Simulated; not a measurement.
# Sn4Ir4Lu4, r2SCAN: a self-consistent calculation at fixed positions

Program: an electronic-structure code (development build), plane waves with its own PAW datasets. The cell is a known structure type with other elements put in, then strained and with its atoms displaced. It was generated, and needn't be a real material.

## Input

Lengths are in Å, energies in eV and positions fractional. Keys for the starting density, mixing and convergence are left out.

```yaml
crystal:
  lattice:
    - [6.984583, 0.001641, 0.018101]
    - [0.001027, 4.605378, 0.070563]
    - [0.020135, 0.12541, 7.937832]
  atoms:
    - { symbol: Sn, position: [0.760345, 0.282792, 0.621375] }
    - { symbol: Sn, position: [0.748957, 0.757036, 0.109766] }
    - { symbol: Sn, position: [0.29434, 0.241302, 0.905132] }
    - { symbol: Sn, position: [0.235545, 0.769777, 0.359523] }
    - { symbol: Ir, position: [0.157469, 0.241033, 0.549061] }
    - { symbol: Ir, position: [0.347239, 0.734222, 0.084592] }
    - { symbol: Ir, position: [0.629812, 0.305519, 0.947387] }
    - { symbol: Ir, position: [0.806992, 0.755179, 0.469071] }
    - { symbol: Lu, position: [0.481097, 0.26524, 0.318275] }
    - { symbol: Lu, position: [0.963866, 0.75462, 0.825957] }
    - { symbol: Lu, position: [0.990373, 0.269414, 0.195403] }
    - { symbol: Lu, position: [0.480719, 0.744756, 0.693224] }
kpoints:
  mp_grid: { grid: [3, 4, 3], shift: [0.5, 0.5, 0.0] }
magnetization:
  spin_polarized: false
scf:
  occupations: { method: fermi_dirac }
  lower_state_search: "off"
hamiltonian:
  pseudopotentials: { kind: paw }
  xc: r2scan
basis:
  ecutwfc: 500
```

## Result

- Free energy: -130930.7023 eV per cell, -10910.8919 eV per atom (its zero depends on the PAW datasets)
- Energy extrapolated to zero smearing: -130930.6240 eV per cell
- Valence electrons: 224
- k-points at the start of the run: 18
- Spin: not polarised

Electrons near each atom are the smooth valence density's integral over a sphere (radii in Å: Sn 1.40, Ir 1.40, Lu 1.40). The spheres may overlap, only waves up to 11 Å⁻¹ are summed, and the values aren't ionic charges.

| Atom | Electrons |
|---|---|
| Sn 1 | 12.58 |
| Sn 2 | 12.57 |
| Sn 3 | 12.61 |
| Sn 4 | 12.69 |
| Ir 5 | 15.84 |
| Ir 6 | 16.15 |
| Ir 7 | 16.13 |
| Ir 8 | 15.95 |
| Lu 9 | 22.90 |
| Lu 10 | 22.82 |
| Lu 11 | 22.84 |
| Lu 12 | 22.85 |

Long-wave Fourier components of the smooth valence density, as its integral over the cell times exp(-iG·r), in electrons:

| h k l | d, Å | Re | Im |
|---|---|---|---|
| 0 0 1 | 7.935 | 1.76 | -3.74 |
| 1 0 0 | 6.984 | -7.41 | 1.73 |
| 1 0 1 | 5.256 | -8.42 | -0.43 |
| 1 0 -1 | 5.229 | 10.2 | 3.22 |
| 0 1 0 | 4.604 | -9.18 | 1.19 |
| 0 1 1 | 4.037 | -33.7 | 4.14 |
| 0 0 2 | 3.967 | -12.5 | -0.88 |
| 0 1 -1 | 3.929 | 25.1 | 2.32 |
| 1 1 0 | 3.844 | -1.90 | -4.29 |
| 1 -1 0 | 3.843 | 11.1 | -6.30 |
| 1 1 1 | 3.499 | 7.75 | 4.81 |
| 2 0 0 | 3.492 | 18.2 | 19.9 |
| 1 -1 -1 | 3.491 | -11.3 | -11.7 |
| 1 0 2 | 3.457 | 9.66 | 2.47 |

This state isn't known to be the ground state.
